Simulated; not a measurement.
# O3BaZr, r2SCAN: a self-consistent calculation at fixed positions

Program: an electronic-structure code (development build), plane waves with its own PAW datasets. The cell is a known structure type with other elements put in, at an estimated volume, with no exact symmetry. It was generated, and needn't be a real material.

## Input

Lengths are in Å, energies in eV and positions fractional. Keys for the starting density, mixing and convergence are left out.

```yaml
crystal:
  lattice:
    - [4.15846448, 0.00521978, -0.01542034]
    - [0.00521978, 4.24965357, 0.01421239]
    - [-0.01542034, 0.01421239, 4.19240702]
  atoms:
    - { symbol: O, position: [0.024662, 0.522076, 0.481735] }
    - { symbol: O, position: [0.486151, 0.000549, 0.51269] }
    - { symbol: O, position: [0.487582, 0.477441, 0.988143] }
    - { symbol: Ba, position: [0.993078, 0.019706, 0.01314] }
    - { symbol: Zr, position: [0.52711, 0.51248, 0.478143] }
kpoints:
  mp_grid: { grid: [4, 4, 4], shift: [0.5, 0.5, 0.0] }
magnetization:
  spin_polarized: false
scf:
  occupations: { method: fermi_dirac, width: 0.015 }
  lower_state_search: "off"
hamiltonian:
  pseudopotentials: { kind: paw }
  xc: r2scan
basis:
  ecutwfc: 500
```

## Result

- Free energy: -11875.1673 eV per cell, -2375.0335 eV per atom (its zero depends on the PAW datasets)
- Energy extrapolated to zero smearing: -11875.1673 eV per cell
- Valence electrons: 40
- k-points at the start of the run: 32
- Spin: not polarised

Electrons near each atom are the smooth valence density's integral over a sphere (radii in Å: O 0.95, Ba 1.40, Zr 1.40). The spheres may overlap, only waves up to 11 Å⁻¹ are summed, and the values aren't ionic charges.

| Atom | Electrons |
|---|---|
| O 1 | 5.77 |
| O 2 | 5.74 |
| O 3 | 5.76 |
| Ba 4 | 7.37 |
| Zr 5 | 10.38 |

Long-wave Fourier components of the smooth valence density, as its integral over the cell times exp(-iG·r), in electrons:

| h k l | d, Å | Re | Im |
|---|---|---|---|
| 0 1 0 | 4.250 | -7.65 | -0.10 |
| 0 0 1 | 4.192 | -7.62 | -1.32 |
| 1 0 0 | 4.158 | -7.63 | -0.15 |
| 0 1 1 | 2.994 | 4.69 | -1.07 |
| 1 1 0 | 2.976 | 4.50 | 0.24 |
| 0 1 -1 | 2.974 | 4.33 | -3.20 |
| 1 -1 0 | 2.968 | 4.50 | -0.60 |
| 1 0 -1 | 2.963 | 4.35 | 0.62 |
| 1 0 1 | 2.942 | 4.53 | -0.79 |
| 1 -1 -1 | 2.434 | 9.17 | 1.16 |
| 1 1 -1 | 2.427 | 9.14 | 1.36 |
| 1 1 1 | 2.426 | 8.98 | 0.62 |
| 1 -1 1 | 2.411 | 9.10 | 0.43 |
| 0 2 0 | 2.125 | 14.5 | -0.86 |

This state isn't known to be the ground state.
